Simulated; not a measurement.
# Sn2S2Ni3, r2SCAN: a self-consistent calculation at fixed positions

Program: an electronic-structure code (development build), plane waves with its own PAW datasets. The cell is strained, with displaced atoms. It was generated, and needn't be a real material.

## Input

Lengths are in Å, energies in eV and positions fractional. Keys for the starting density, mixing and convergence are left out.

```yaml
crystal:
  lattice:
    - [2.732999, 1.532842, 4.282372]
    - [-2.735232, 1.528438, 4.285338]
    - [-0.00493, -3.197561, 4.332724]
  atoms:
    - { symbol: Sn, position: [0.49764, 0.489767, 0.515394] }
    - { symbol: S, position: [0.218653, 0.217455, 0.221361] }
    - { symbol: S, position: [0.780808, 0.795058, 0.766798] }
    - { symbol: Ni, position: [0.502552, 0.51569, 0.996106] }
    - { symbol: Ni, position: [0.023503, 0.505946, 0.495742] }
    - { symbol: Ni, position: [0.497961, 0.001013, 0.513629] }
    - { symbol: Sn, position: [0.009287, 0.991754, 0.004776] }
kpoints:
  mp_grid: { grid: [4, 4, 4], shift: [0.0, 0.0, 0.5] }
magnetization:
  spin_polarized: true
scf:
  occupations: { method: methfessel_paxton, width: 0.0228 }
hamiltonian:
  pseudopotentials: { kind: paw }
  xc: r2scan
basis:
  ecutwfc: 500
```

## Result

- Free energy: -31427.3224 eV per cell, -4489.6175 eV per atom (its zero depends on the PAW datasets)
- Energy extrapolated to zero smearing: -31427.3223 eV per cell
- Valence electrons: 94
- k-points at the start of the run: 32
- Spin: collinear, with every site's spin moment under 0.01 μB

Electrons near each atom are the smooth valence density's integral over a sphere (radii in Å: Sn 1.40, S 1.32, Ni 1.38). The spheres may overlap, only waves up to 11 Å⁻¹ are summed, and the values aren't ionic charges.

| Atom | Electrons |
|---|---|
| Sn 1 | 12.26 |
| S 2 | 5.56 |
| S 3 | 5.75 |
| Ni 4 | 18.12 |
| Ni 5 | 18.13 |
| Ni 6 | 18.21 |
| Sn 7 | 12.24 |

Long-wave Fourier components of the smooth valence density, as the integral over the cell of the density times exp(-iG·r), in electrons:

| h k l | d, Å | Re | Im |
|---|---|---|---|
| 0 0 1 | 4.469 | -14.4 | 2.05 |
| 1 0 0 | 4.430 | -14.3 | -3.04 |
| 0 1 0 | 4.427 | -13.6 | 1.83 |
| 1 1 1 | 4.299 | 42.0 | -5.30 |
| 0 1 1 | 3.839 | -2.18 | 2.26 |
| 1 0 1 | 3.832 | -2.40 | -1.31 |
| 1 1 0 | 3.775 | -2.00 | 1.88 |
| 1 -1 0 | 2.734 | 6.21 | 1.28 |
| 1 0 -1 | 2.732 | 6.31 | 4.57 |
| 0 1 -1 | 2.729 | 6.15 | 1.20 |
| 1 1 2 | 2.690 | 5.12 | 1.82 |
| 1 2 1 | 2.653 | 4.87 | 4.18 |
| 2 1 1 | 2.651 | 4.04 | -2.36 |
| 1 -1 -1 | 2.334 | 35.7 | -0.52 |

This state isn't known to be the ground state.
